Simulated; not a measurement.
# Ba3, LDA: a self-consistent calculation at fixed positions

Program: an electronic-structure code (development build), plane waves with its own PAW datasets. The system is an isolated atom, molecule or cluster in a periodic box.

## Input

Lengths are in Å, energies in eV and positions fractional. Keys for the starting density, mixing and convergence are left out.

```yaml
crystal:
  lattice:
    - [16.008627, 0.0, 0.0]
    - [0.0, 16.008627, 0.0]
    - [0.0, 0.0, 16.008627]
  atoms:
    - { symbol: Ba, position: [0.5, 0.5, 0.5] }
    - { symbol: Ba, position: [0.5, 0.73302881, 0.5] }
    - { symbol: Ba, position: [0.26697119, 0.5, 0.5] }
kpoints:
  mp_grid: { grid: [1, 1, 1], shift: [0.0, 0.0, 0.0] }
magnetization:
  spin_polarized: false
scf:
  occupations: { method: fermi_dirac }
  lower_state_search: "off"
hamiltonian:
  pseudopotentials: { kind: paw }
  xc: lda
basis:
  ecutwfc: 420
```

## Result

- Free energy: -17333.2175 eV per cell, -5777.7392 eV per atom (its zero depends on the PAW datasets)
- Energy extrapolated to zero smearing: -17333.0403 eV per cell
- Valence electrons: 30
- k-points at the start of the run: 1
- Spin: not polarised

Electrons near each atom are the smooth valence density's integral over a sphere (radii in Å: Ba 1.40). The spheres may overlap, only waves up to 11 Å⁻¹ are summed, and the values aren't ionic charges.

| Atom | Electrons |
|---|---|
| Ba 1 | 7.35 |
| Ba 2 | 7.29 |
| Ba 3 | 7.29 |

Long-wave Fourier components of the smooth valence density, as its integral over the cell times exp(-iG·r), in electrons:

| h k l | d, Å | Re | Im |
|---|---|---|---|
| 0 0 1 | 16.009 | -28.5 | 0.00 |
| 0 1 0 | 16.009 | -20.0 | 9.53 |
| 1 0 0 | 16.009 | -20.0 | -9.53 |
| 0 1 1 | 11.320 | 19.1 | -9.05 |
| 0 1 -1 | 11.320 | 19.1 | -9.05 |
| 1 0 1 | 11.320 | 19.1 | 9.05 |
| 1 0 -1 | 11.320 | 19.1 | 9.05 |
| 1 1 0 | 11.320 | 11.0 | 0.00 |
| 1 -1 0 | 11.320 | 11.1 | 18.1 |
| 1 1 1 | 9.243 | -10.5 | 0.00 |
| 1 1 -1 | 9.243 | -10.5 | 0.00 |
| 1 -1 1 | 9.243 | -10.6 | -17.2 |
| 1 -1 -1 | 9.243 | -10.6 | -17.2 |
| 0 0 2 | 8.004 | 24.8 | 0.00 |

This state isn't known to be the ground state.
